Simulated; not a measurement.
# F2S2Ce2, r2SCAN +U with spin-orbit coupling: a self-consistent calculation at fixed positions

Program: an electronic-structure code (development build), plane waves with its own PAW datasets. The cell matches entry 1525884 of the Crystallography Open Database, at 1.041 times its volume per atom.

## Input

Lengths are in Å, energies in eV and positions fractional. Keys for the starting density, mixing and convergence are left out.

```yaml
crystal:
  lattice:
    - [4.045962, 0.0, 0.0]
    - [0.0, 4.045962, 0.0]
    - [0.0, 0.0, 7.04174]
  atoms:
    - { symbol: F, position: [0.75, 0.25, 0.0] }
    - { symbol: F, position: [0.25, 0.75, 0.0] }
    - { symbol: S, position: [0.25, 0.25, 0.648] }
    - { symbol: S, position: [0.75, 0.75, 0.352] }
    - { symbol: Ce, position: [0.25, 0.25, 0.2316], spin: 1, spin_axis: [1.0, 0.0, 0.0] }
    - { symbol: Ce, position: [0.75, 0.75, 0.7684], spin: 1, spin_axis: [1.0, 0.0, 0.0] }
kpoints:
  mp_grid: { grid: [5, 5, 3], shift: [0.5, 0.5, 0.0] }
magnetization:
  noncollinear: true
  spin_orbit: true
scf:
  occupations: { method: fermi_dirac }
hamiltonian:
  pseudopotentials: { kind: paw_fr }
  xc: r2scan
  hubbard:
    projectors: all-electron-ortho-atomic
    sites: [{ species: Ce, l: f, u: 7.55, j: 0.98 }]
basis:
  ecutwfc: 500
```

## Result

- Free energy: -16594.0325 eV per cell, -2765.6721 eV per atom (its zero depends on the PAW datasets)
- Energy extrapolated to zero smearing: -16594.0325 eV per cell
- Valence electrons: 50
- k-points at the start of the run: 75 (the crystal's symmetry wasn't imposed)
- Spin: spinor wavefunctions
- Total spin moment of the cell: about (1.9, 0.0, 0.0) μB

Electrons near each atom are the smooth valence density's integral over a sphere (radii in Å: F 0.96, S 1.32, Ce 1.40). The spheres may overlap, only waves up to 11 Å⁻¹ are summed, and the values aren't ionic charges. The spin moments are the program's own, under a smooth weight round each atom that overlaps its neighbours', so an atom can show some of a neighbour's spin and they needn't add up to the total.

| Atom | Electrons | Spin moment (x, y, z), μB |
|---|---|---|
| F 1 | 6.74 | 0.01, 0.00, 0.00 |
| F 2 | 6.74 | 0.01, 0.00, 0.00 |
| S 3 | 5.43 | -0.01, 0.00, 0.00 |
| S 4 | 5.43 | -0.01, 0.00, 0.00 |
| Ce 5 | 9.13 | 0.89, 0.00, 0.00 |
| Ce 6 | 9.13 | 0.89, 0.00, 0.00 |

Eigenvalues of the Hubbard occupation matrices (spin and orbital together):

- Ce 5 4f: 0.00 0.00 0.00 0.01 0.01 0.01 0.01 0.01 0.01 0.01 0.01 0.01 0.01 1.00
- Ce 6 4f: 0.00 0.00 0.00 0.01 0.01 0.01 0.01 0.01 0.01 0.01 0.01 0.01 0.01 1.00

Long-wave Fourier components of the smooth valence density, as its integral over the cell times exp(-iG·r), in electrons:

| h k l | d, Å | Re | Im |
|---|---|---|---|
| 0 0 1 | 7.042 | 9.33 | 0.00 |
| 0 0 2 | 3.521 | -1.32 | 0.00 |
| 0 1 1 | 3.508 | -5.81 | 0.00 |
| 0 1 -1 | 3.508 | 5.81 | 0.00 |
| 1 0 1 | 3.508 | -5.81 | 0.00 |
| 1 0 -1 | 3.508 | 5.81 | 0.00 |
| 1 1 0 | 2.861 | -2.62 | 0.00 |
| 1 -1 0 | 2.861 | 2.62 | 0.00 |
| 0 1 2 | 2.656 | -5.70 | 0.00 |
| 0 1 -2 | 2.656 | 5.70 | 0.00 |
| 1 0 2 | 2.656 | -5.69 | 0.00 |
| 1 0 -2 | 2.656 | 5.70 | 0.00 |
| 1 1 1 | 2.651 | 11.9 | 0.00 |
| 1 1 -1 | 2.651 | 11.9 | 0.00 |

This state isn't known to be the ground state. An open f shell has many self-consistent states, and a run often ends in a higher one.
